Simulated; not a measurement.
# Co4F6, r2SCAN: a self-consistent calculation at fixed positions

Program: an electronic-structure code (development build), plane waves with its own PAW datasets. The cell is a known structure type with other elements put in, at an estimated volume. It was generated, and needn't be a real material.

## Input

Lengths are in Å, energies in eV and positions fractional. Keys for the starting density, mixing and convergence are left out.

```yaml
crystal:
  lattice:
    - [2.422284, -4.195515, 0.0]
    - [-2.422284, 1.398502, 4.463292]
    - [-2.422284, -4.195515, 0.0]
  atoms:
    - { symbol: Co, position: [0.6916, 0.0374, 0.6542] }
    - { symbol: Co, position: [0.3084, 0.4626, 0.8458] }
    - { symbol: Co, position: [0.3084, 0.9626, 0.3458] }
    - { symbol: Co, position: [0.6916, 0.5374, 0.1542] }
    - { symbol: F, position: [0.8146, 0.75, 0.4354] }
    - { symbol: F, position: [0.1854, 0.75, 0.75] }
    - { symbol: F, position: [0.5, 0.75, 0.0646] }
    - { symbol: F, position: [0.1854, 0.25, 0.5646] }
    - { symbol: F, position: [0.8146, 0.25, 0.25] }
    - { symbol: F, position: [0.5, 0.25, 0.9354] }
kpoints:
  mp_grid: { grid: [5, 4, 5], shift: [0.5, 0.0, 0.0] }
magnetization:
  spin_polarized: false
scf:
  occupations: { method: cold, width: 0.1114 }
  lower_state_search: "off"
hamiltonian:
  pseudopotentials: { kind: paw }
  xc: r2scan
basis:
  ecutwfc: 500
```

## Result

- Free energy: -25375.4550 eV per cell, -2537.5455 eV per atom (its zero depends on the PAW datasets)
- Energy extrapolated to zero smearing: -25375.4618 eV per cell
- Valence electrons: 110
- k-points at the start of the run: 33
- Spin: not polarised

Electrons near each atom are the smooth valence density's integral over a sphere (radii in Å: Co 1.39, F 0.96). The spheres may overlap, only waves up to 11 Å⁻¹ are summed, and the values aren't ionic charges.

| Atom | Electrons |
|---|---|
| Co 1 | 17.47 |
| Co 2 | 17.47 |
| Co 3 | 17.47 |
| Co 4 | 17.47 |
| F 5 | 6.84 |
| F 6 | 6.84 |
| F 7 | 6.84 |
| F 8 | 6.84 |
| F 9 | 6.84 |
| F 10 | 6.84 |

Long-wave Fourier components of the smooth valence density, as its integral over the cell times exp(-iG·r), in electrons:

| h k l | d, Å | Re | Im |
|---|---|---|---|
| 1 0 0 | 3.555 | -21.9 | 0.00 |
| 0 1 1 | 3.555 | -21.9 | 0.00 |
| 1 -1 1 | 3.555 | -21.9 | 0.00 |
| 0 1 -1 | 2.617 | -32.8 | 0.00 |
| 1 1 1 | 2.617 | -32.8 | 0.00 |
| 1 -2 0 | 2.617 | -32.8 | 0.00 |
| 1 -1 -1 | 2.422 | 30.9 | 0.00 |
| 2 -1 1 | 2.422 | 30.9 | 0.00 |
| 1 0 2 | 2.422 | 30.9 | 0.00 |
| 0 2 0 | 2.232 | 11.2 | 0.00 |
| 1 0 -1 | 2.129 | -21.7 | 0.00 |
| 2 0 1 | 2.129 | 21.7 | 0.00 |
| 2 -2 1 | 2.129 | -21.7 | 0.00 |
| 1 1 2 | 2.129 | -21.7 | 0.00 |

This state isn't known to be the ground state.
